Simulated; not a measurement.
# Bi2PrClO4, r2SCAN: a self-consistent calculation at fixed positions

Program: an electronic-structure code (development build), plane waves with its own PAW datasets. The cell is disordered. It was generated, and needn't be a real material.

## Input

Lengths are in Å, energies in eV and positions fractional. Keys for the starting density, mixing and convergence are left out.

```yaml
crystal:
  lattice:
    - [5.478529, 0.221287, -0.53602]
    - [-0.452325, 5.393358, 0.34686]
    - [-0.721713, 0.340176, 5.115666]
  atoms:
    - { symbol: Bi, position: [0.779287, 0.959543, 0.177607] }
    - { symbol: Bi, position: [0.904316, 0.50051, 0.952397] }
    - { symbol: Pr, position: [0.479652, 0.414974, 0.374303] }
    - { symbol: Cl, position: [0.293633, 0.750967, 0.746726] }
    - { symbol: O, position: [0.907088, 0.094139, 0.745193] }
    - { symbol: O, position: [0.999753, 0.585941, 0.455093] }
    - { symbol: O, position: [0.64058, 0.860035, 0.619208] }
    - { symbol: O, position: [0.192173, 0.849431, 0.105279] }
kpoints:
  mp_grid: { grid: [4, 4, 4], shift: [0.0, 0.0, 0.0] }
magnetization:
  spin_polarized: false
scf:
  occupations: { method: tetrahedron }
hamiltonian:
  pseudopotentials: { kind: paw }
  xc: r2scan
basis:
  ecutwfc: 500
```

## Result

- Free energy: -35117.8054 eV per cell, -4389.7257 eV per atom (its zero depends on the PAW datasets)
- Valence electrons: 74
- k-points at the start of the run: 36
- Spin: not polarised

Electrons near each atom are the smooth valence density's integral over a sphere (radii in Å: Bi 1.40, Pr 1.40, Cl 1.28, O 0.95). The spheres may overlap, only waves up to 11 Å⁻¹ are summed, and the values aren't ionic charges.

| Atom | Electrons |
|---|---|
| Bi 1 | 12.63 |
| Bi 2 | 12.70 |
| Pr 3 | 10.22 |
| Cl 4 | 6.15 |
| O 5 | 5.41 |
| O 6 | 5.48 |
| O 7 | 5.43 |
| O 8 | 5.46 |

Long-wave Fourier components of the smooth valence density, as the integral over the cell of the density times exp(-iG·r), in electrons:

| h k l | d, Å | Re | Im |
|---|---|---|---|
| 0 1 0 | 5.369 | -1.93 | 12.4 |
| 1 0 0 | 5.358 | 9.75 | 13.8 |
| 0 0 1 | 4.992 | 4.41 | -3.66 |
| 1 0 -1 | 4.154 | 10.4 | -0.67 |
| 0 1 1 | 3.924 | 1.79 | 0.61 |
| 1 -1 0 | 3.826 | -5.85 | 4.41 |
| 1 1 0 | 3.760 | 2.03 | 8.28 |
| 1 -1 -1 | 3.502 | -3.44 | 4.76 |
| 0 1 -1 | 3.436 | 4.22 | 2.19 |
| 1 0 1 | 3.297 | 12.3 | 6.39 |
| 1 1 -1 | 3.105 | -11.8 | -5.11 |
| 1 1 1 | 2.911 | 12.0 | -7.40 |
| 1 -1 1 | 2.718 | -10.7 | -9.09 |
| 0 2 0 | 2.684 | 13.8 | 7.94 |

This state isn't known to be the ground state. Spin polarisation was switched off, and a magnetic state may lie much lower.
